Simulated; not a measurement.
# YB2Ir3, a composed functional: a self-consistent calculation at fixed positions

Program: an electronic-structure code (development build), plane waves with its own PAW datasets. The cell is a known structure type with other elements put in, at an estimated volume. It was generated, and needn't be a real material.

## Input

Lengths are in Å, energies in eV and positions fractional. Keys for the starting density, mixing and convergence are left out.

```yaml
crystal:
  lattice:
    - [5.53152797, 0.0, 0.0]
    - [-2.76576348, 4.79044881, 0.0]
    - [0.0, 0.0, 3.05591465]
  atoms:
    - { symbol: "Y", position: [0.0, 0.0, 0.0] }
    - { symbol: B, position: [0.3333, 0.6667, 0.0] }
    - { symbol: B, position: [0.6666, 0.3333, 0.0] }
    - { symbol: Ir, position: [0.5, 0.0, 0.5] }
    - { symbol: Ir, position: [0.5, 0.5, 0.5] }
    - { symbol: Ir, position: [0.0, 0.5, 0.5] }
kpoints:
  mp_grid: { grid: [4, 4, 6], shift: [0.0, 0.0, 0.0] }
magnetization:
  spin_polarized: false
scf:
  occupations: { method: fermi_dirac, width: 0.0701 }
  lower_state_search: "off"
hamiltonian:
  pseudopotentials: { kind: paw }
  xc: { exchange: { rpbe: 0.61, rpw86: 0.39 }, correlation: lda }
basis:
  ecutwfc: 420
```

## Result

- Free energy: -40427.3846 eV per cell, -6737.8974 eV per atom (its zero depends on the PAW datasets)
- Energy extrapolated to zero smearing: -40427.3592 eV per cell
- Valence electrons: 68
- k-points at the start of the run: 28
- Spin: not polarised

Electrons near each atom are the smooth valence density's integral over a sphere (radii in Å: Y 1.40, B 1.15, Ir 1.40). The spheres may overlap, only waves up to 11 Å⁻¹ are summed, and the values aren't ionic charges.

| Atom | Electrons |
|---|---|
| Y 1 | 8.96 |
| B 2 | 3.23 |
| B 3 | 3.23 |
| Ir 4 | 16.34 |
| Ir 5 | 16.34 |
| Ir 6 | 16.34 |

Long-wave Fourier components of the smooth valence density, as its integral over the cell times exp(-iG·r), in electrons:

| h k l | d, Å | Re | Im |
|---|---|---|---|
| 0 1 0 | 4.790 | -7.95 | 0.00 |
| 1 0 0 | 4.790 | -7.96 | 0.00 |
| 1 -1 0 | 4.790 | -7.96 | 0.00 |
| 0 0 1 | 3.056 | -22.2 | 0.00 |
| 1 1 0 | 2.766 | -2.18 | 0.00 |
| 1 -2 0 | 2.766 | -2.18 | 0.00 |
| 2 -1 0 | 2.766 | -2.18 | 0.00 |
| 0 1 1 | 2.576 | 11.6 | 0.00 |
| 0 1 -1 | 2.576 | 11.6 | 0.00 |
| 1 0 1 | 2.576 | 11.6 | 0.00 |
| 1 0 -1 | 2.576 | 11.6 | 0.00 |
| 1 -1 1 | 2.576 | 11.6 | 0.00 |
| 1 -1 -1 | 2.576 | 11.6 | 0.00 |
| 0 2 0 | 2.395 | 25.8 | 0.00 |

This state isn't known to be the ground state.
